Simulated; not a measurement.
# O4ErClBi2, PBE +U: a self-consistent calculation at fixed positions

Program: an electronic-structure code (development build), plane waves with its own PAW datasets. The cell is a known structure type with other elements put in, at an estimated volume. It was generated, and needn't be a real material.

## Input

Lengths are in Å, energies in eV and positions fractional. Keys for the starting density, mixing and convergence are left out.

```yaml
crystal:
  lattice:
    - [3.839724, 0.0, 0.0]
    - [0.0, 3.839724, 0.0]
    - [0.0, 0.0, 8.84069]
  atoms:
    - { symbol: O, position: [0.5, 0.0, 0.839] }
    - { symbol: O, position: [0.0, 0.5, 0.839] }
    - { symbol: O, position: [0.5, 0.0, 0.161] }
    - { symbol: O, position: [0.0, 0.5, 0.161] }
    - { symbol: Er, position: [0.0, 0.0, 0.0] }
    - { symbol: Cl, position: [0.0, 0.0, 0.5] }
    - { symbol: Bi, position: [0.5, 0.5, 0.7166] }
    - { symbol: Bi, position: [0.5, 0.5, 0.2834] }
kpoints:
  mp_grid: { grid: [5, 5, 2], shift: [0.0, 0.0, 0.5] }
magnetization:
  spin_polarized: true
scf:
  occupations: { method: methfessel_paxton, width: 0.135 }
hamiltonian:
  pseudopotentials: { kind: paw }
  xc: pbe
  hubbard:
    projectors: atomic
    sites: [{ species: Er, l: f, u_eff: 4.08 }]
    double_counting: amf
basis:
  ecutwfc: 420
```

## Result

- Free energy: -40238.2776 eV per cell, -5029.7847 eV per atom (its zero depends on the PAW datasets)
- Energy extrapolated to zero smearing: -40238.2776 eV per cell
- Valence electrons: 83
- k-points at the start of the run: 25 (the crystal's symmetry wasn't imposed)
- Spin: collinear
- Total spin moment of the cell: about -3.0 μB

Electrons near each atom are the smooth valence density's integral over a sphere (radii in Å: O 0.95, Er 1.40, Cl 1.28, Bi 1.40). The spheres may overlap, only waves up to 11 Å⁻¹ are summed, and the values aren't ionic charges. The spin moments are the program's own, from other spheres that don't overlap.

| Atom | Electrons | Spin moment, μB |
|---|---|---|
| O 1 | 5.72 | 0.00 |
| O 2 | 5.72 | 0.00 |
| O 3 | 5.72 | 0.00 |
| O 4 | 5.72 | 0.00 |
| Er 5 | 19.84 | -2.96 |
| Cl 6 | 6.21 | 0.00 |
| Bi 7 | 12.79 | 0.00 |
| Bi 8 | 12.79 | 0.00 |

Eigenvalues of the Hubbard occupation matrices (spin up; spin down):

- Er 5 4f: 0.01 0.01 0.04 1.00 1.00 1.00 1.00; 1.00 1.00 1.00 1.00 1.00 1.00 1.00

Long-wave Fourier components of the smooth valence density, as its integral over the cell times exp(-iG·r), in electrons:

| h k l | d, Å | Re | Im |
|---|---|---|---|
| 0 0 1 | 8.841 | 20.8 | 0.00 |
| 0 0 2 | 4.420 | -6.14 | 0.00 |
| 0 1 0 | 3.840 | 1.82 | 0.00 |
| 1 0 0 | 3.840 | 1.82 | 0.00 |
| 0 1 1 | 3.522 | 15.4 | 0.00 |
| 0 1 -1 | 3.522 | 15.4 | 0.00 |
| 1 0 1 | 3.522 | 15.4 | 0.00 |
| 1 0 -1 | 3.522 | 15.4 | 0.00 |
| 0 0 3 | 2.947 | 2.07 | 0.00 |
| 0 1 2 | 2.899 | 31.2 | 0.00 |
| 0 1 -2 | 2.899 | 31.2 | 0.00 |
| 1 0 2 | 2.899 | 31.2 | 0.00 |
| 1 0 -2 | 2.899 | 31.2 | 0.00 |
| 1 1 0 | 2.715 | 13.6 | 0.00 |

This state isn't known to be the ground state. An open f shell has many self-consistent states, and a run often ends in a higher one.
